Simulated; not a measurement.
# Zn12Co4, r2SCAN: a self-consistent calculation at fixed positions

Program: an electronic-structure code (development build), plane waves with its own PAW datasets. The cell is a known structure type with other elements put in, at an estimated volume. It was generated, and needn't be a real material.

## Input

Lengths are in Å, energies in eV and positions fractional. Keys for the starting density, mixing and convergence are left out.

```yaml
crystal:
  lattice:
    - [6.057136, 0.0, 0.0]
    - [0.0, 3.976013, 0.0]
    - [0.0, 0.0, 9.094745]
  atoms:
    - { symbol: Zn, position: [0.216, 0.25, 0.042] }
    - { symbol: Zn, position: [0.284, 0.75, 0.542] }
    - { symbol: Zn, position: [0.716, 0.25, 0.458] }
    - { symbol: Zn, position: [0.784, 0.75, 0.958] }
    - { symbol: Zn, position: [0.961, 0.25, 0.853] }
    - { symbol: Zn, position: [0.539, 0.75, 0.353] }
    - { symbol: Zn, position: [0.461, 0.25, 0.647] }
    - { symbol: Zn, position: [0.039, 0.75, 0.147] }
    - { symbol: Co, position: [0.279, 0.25, 0.336] }
    - { symbol: Co, position: [0.221, 0.75, 0.836] }
    - { symbol: Co, position: [0.779, 0.25, 0.164] }
    - { symbol: Co, position: [0.721, 0.75, 0.664] }
    - { symbol: Zn, position: [0.535, 0.25, 0.897] }
    - { symbol: Zn, position: [0.965, 0.75, 0.397] }
    - { symbol: Zn, position: [0.035, 0.25, 0.603] }
    - { symbol: Zn, position: [0.465, 0.75, 0.103] }
kpoints:
  mp_grid: { grid: [3, 5, 2], shift: [0.5, 0.5, 0.5] }
magnetization:
  spin_polarized: false
scf:
  occupations: { method: gaussian, width: 0.0144 }
  lower_state_search: "off"
hamiltonian:
  pseudopotentials: { kind: paw }
  xc: r2scan
basis:
  ecutwfc: 500
```

## Result

- Free energy: -60428.9966 eV per cell, -3776.8123 eV per atom (its zero depends on the PAW datasets)
- Energy extrapolated to zero smearing: -60428.9955 eV per cell
- Valence electrons: 212
- k-points at the start of the run: 6
- Spin: not polarised

Electrons near each atom are the smooth valence density's integral over a sphere (radii in Å: Zn 1.40, Co 1.39). The spheres may overlap, only waves up to 11 Å⁻¹ are summed, and the values aren't ionic charges.

| Atom | Electrons |
|---|---|
| Zn 1 | 11.69 |
| Zn 2 | 11.69 |
| Zn 3 | 11.69 |
| Zn 4 | 11.69 |
| Zn 5 | 11.67 |
| Zn 6 | 11.67 |
| Zn 7 | 11.67 |
| Zn 8 | 11.67 |
| Co 9 | 16.39 |
| Co 10 | 16.39 |
| Co 11 | 16.39 |
| Co 12 | 16.39 |
| Zn 13 | 11.53 |
| Zn 14 | 11.53 |
| Zn 15 | 11.53 |
| Zn 16 | 11.53 |

Long-wave Fourier components of the smooth valence density, as its integral over the cell times exp(-iG·r), in electrons:

| h k l | d, Å | Re | Im |
|---|---|---|---|
| 1 0 1 | 5.041 | 6.15 | 0.00 |
| 1 0 -1 | 5.041 | 6.15 | 0.00 |
| 0 0 2 | 4.547 | 6.99 | 0.00 |
| 0 1 1 | 3.643 | -4.92 | 0.00 |
| 0 1 -1 | 3.643 | 4.92 | 0.00 |
| 1 0 2 | 3.637 | 13.1 | 0.00 |
| 1 0 -2 | 3.637 | -13.1 | 0.00 |
| 1 1 1 | 3.122 | 4.56 | 0.00 |
| 1 1 -1 | 3.122 | 4.56 | 0.00 |
| 1 -1 1 | 3.122 | -4.56 | 0.00 |
| 1 -1 -1 | 3.122 | -4.56 | 0.00 |
| 2 0 0 | 3.029 | -17.6 | 0.00 |
| 2 0 1 | 2.873 | 7.69 | 0.00 |
| 2 0 -1 | 2.873 | -7.69 | 0.00 |

This state isn't known to be the ground state.
